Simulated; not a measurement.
# C8Sc6Ir2, a composed functional: a self-consistent calculation at fixed positions

Program: an electronic-structure code (development build), plane waves with its own PAW datasets. The cell is strained, with displaced atoms. It was generated, and needn't be a real material.

## Input

Lengths are in Å, energies in eV and positions fractional. Keys for the starting density, mixing and convergence are left out.

```yaml
crystal:
  lattice:
    - [5.564118, 0.000456, 0.004389]
    - [2.781561, -6.096263, 0.004308]
    - [1.468616, 0.001986, -5.360813]
  atoms:
    - { symbol: C, position: [0.313179, 0.246053, 0.913211] }
    - { symbol: C, position: [0.473884, 0.236807, 0.11678] }
    - { symbol: C, position: [0.76167, 0.711236, 0.068585] }
    - { symbol: C, position: [0.564661, 0.740242, 0.928653] }
    - { symbol: C, position: [0.035921, 0.742411, 0.426406] }
    - { symbol: C, position: [0.215326, 0.739086, 0.604925] }
    - { symbol: C, position: [0.96681, 0.249415, 0.586792] }
    - { symbol: C, position: [0.775262, 0.24286, 0.420608] }
    - { symbol: Sc, position: [0.22065, 0.619794, 0.991731] }
    - { symbol: Sc, position: [0.798395, 0.389425, 0.005147] }
    - { symbol: Sc, position: [0.293363, 0.38659, 0.489734] }
    - { symbol: Sc, position: [0.668681, 0.636616, 0.470828] }
    - { symbol: Sc, position: [0.750634, 0.99272, 0.766007] }
    - { symbol: Sc, position: [0.239952, 0.984239, 0.253826] }
    - { symbol: Ir, position: [0.256565, 0.014235, 0.752816] }
    - { symbol: Ir, position: [0.726743, 0.999459, 0.252026] }
kpoints:
  mp_grid: { grid: [4, 3, 4], shift: [0.5, 0.0, 0.0] }
magnetization:
  spin_polarized: false
scf:
  occupations: { method: gaussian, width: 0.0141 }
  lower_state_search: "off"
hamiltonian:
  pseudopotentials: { kind: paw }
  xc: { exchange: { b88: 0.2, slater: 0.8 }, correlation: pbe }
basis:
  ecutwfc: 420
```

## Result

- Free energy: -37732.0413 eV per cell, -2358.2526 eV per atom (its zero depends on the PAW datasets)
- Energy extrapolated to zero smearing: -37732.0407 eV per cell
- Valence electrons: 132
- k-points at the start of the run: 24
- Spin: not polarised

Electrons near each atom are the smooth valence density's integral over a sphere (radii in Å: C 1.06, Sc 1.40, Ir 1.40). The spheres may overlap, only waves up to 11 Å⁻¹ are summed, and the values aren't ionic charges.

| Atom | Electrons |
|---|---|
| C 1 | 3.92 |
| C 2 | 4.16 |
| C 3 | 4.17 |
| C 4 | 4.10 |
| C 5 | 3.93 |
| C 6 | 3.97 |
| C 7 | 3.91 |
| C 8 | 3.88 |
| Sc 9 | 9.98 |
| Sc 10 | 10.02 |
| Sc 11 | 10.05 |
| Sc 12 | 9.98 |
| Sc 13 | 10.12 |
| Sc 14 | 10.03 |
| Ir 15 | 16.44 |
| Ir 16 | 16.64 |

Long-wave Fourier components of the smooth valence density, as its integral over the cell times exp(-iG·r), in electrons:

| h k l | d, Å | Re | Im |
|---|---|---|---|
| 0 1 0 | 6.096 | 19.9 | 1.38 |
| 0 0 1 | 5.362 | 0.87 | -1.81 |
| 1 1 0 | 4.913 | -2.00 | 0.42 |
| 1 0 0 | 4.913 | -3.99 | -0.19 |
| 1 0 1 | 4.156 | 13.6 | 4.24 |
| 1 1 1 | 4.155 | 13.3 | -0.59 |
| 0 1 -1 | 4.028 | -1.46 | -0.82 |
| 0 1 1 | 4.025 | 0.46 | 1.48 |
| 1 1 -1 | 3.253 | -9.19 | -0.04 |
| 1 0 -1 | 3.252 | -13.8 | -0.04 |
| 1 2 0 | 3.240 | -2.16 | 1.29 |
| 1 -1 0 | 3.240 | 0.10 | 0.69 |
| 0 2 0 | 3.048 | 16.0 | -2.66 |
| 1 -1 1 | 2.993 | -9.48 | -1.71 |

This state isn't known to be the ground state.
